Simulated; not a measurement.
# Sn2Nb6, a composed functional: a self-consistent calculation at fixed positions

Program: an electronic-structure code (development build), plane waves with its own PAW datasets. The cell is strained, with displaced atoms. It was generated, and needn't be a real material.

## Input

Lengths are in Å, energies in eV and positions fractional. Keys for the starting density, mixing and convergence are left out.

```yaml
crystal:
  lattice:
    - [5.273313, 0.002932, 0.001966]
    - [0.002932, 5.272658, 0.0059]
    - [0.001966, 0.0059, 5.273328]
  atoms:
    - { symbol: Sn, position: [0.990736, 0.020698, 0.999213] }
    - { symbol: Sn, position: [0.505508, 0.496157, 0.490238] }
    - { symbol: Nb, position: [0.259079, 0.985095, 0.490963] }
    - { symbol: Nb, position: [0.496805, 0.766618, 0.978969] }
    - { symbol: Nb, position: [0.75112, 0.001994, 0.493068] }
    - { symbol: Nb, position: [0.496528, 0.258577, 0.022612] }
    - { symbol: Nb, position: [0.994414, 0.492934, 0.759456] }
    - { symbol: Nb, position: [0.99459, 0.508574, 0.263968] }
kpoints:
  mp_grid: { grid: [4, 4, 4], shift: [0.0, 0.0, 0.0] }
magnetization:
  spin_polarized: false
scf:
  occupations: { method: fermi_dirac, width: 0.0243 }
  lower_state_search: "off"
hamiltonian:
  pseudopotentials: { kind: paw }
  xc: { exchange: { rpw86: 0.87, rpbe: 0.13 }, correlation: pbe }
basis:
  ecutwfc: 420
```

## Result

- Free energy: -39664.8316 eV per cell, -4958.1039 eV per atom (its zero depends on the PAW datasets)
- Energy extrapolated to zero smearing: -39664.8216 eV per cell
- Valence electrons: 106
- k-points at the start of the run: 36
- Spin: not polarised

Electrons near each atom are the smooth valence density's integral over a sphere (radii in Å: Sn 1.40, Nb 1.40). The spheres may overlap, only waves up to 11 Å⁻¹ are summed, and the values aren't ionic charges.

| Atom | Electrons |
|---|---|
| Sn 1 | 12.63 |
| Sn 2 | 12.64 |
| Nb 3 | 11.48 |
| Nb 4 | 11.46 |
| Nb 5 | 11.49 |
| Nb 6 | 11.51 |
| Nb 7 | 11.46 |
| Nb 8 | 11.49 |

Long-wave Fourier components of the smooth valence density, as its integral over the cell times exp(-iG·r), in electrons:

| h k l | d, Å | Re | Im |
|---|---|---|---|
| 0 0 1 | 5.273 | -0.44 | -1.78 |
| 1 0 0 | 5.273 | -0.56 | 1.37 |
| 0 1 0 | 5.273 | 0.41 | -0.87 |
| 0 1 1 | 3.733 | 1.64 | -1.85 |
| 1 1 0 | 3.731 | 2.48 | -1.27 |
| 1 0 1 | 3.730 | 2.65 | 0.62 |
| 1 0 -1 | 3.727 | 2.87 | -0.92 |
| 1 -1 0 | 3.727 | 0.56 | 0.63 |
| 0 1 -1 | 3.724 | 4.54 | -1.75 |
| 1 1 1 | 3.049 | 1.94 | -1.14 |
| 1 -1 -1 | 3.045 | 3.52 | 2.63 |
| 1 1 -1 | 3.042 | -3.05 | 0.03 |
| 1 -1 1 | 3.042 | -1.87 | 1.37 |
| 0 0 2 | 2.637 | 25.6 | 3.70 |

This state isn't known to be the ground state.
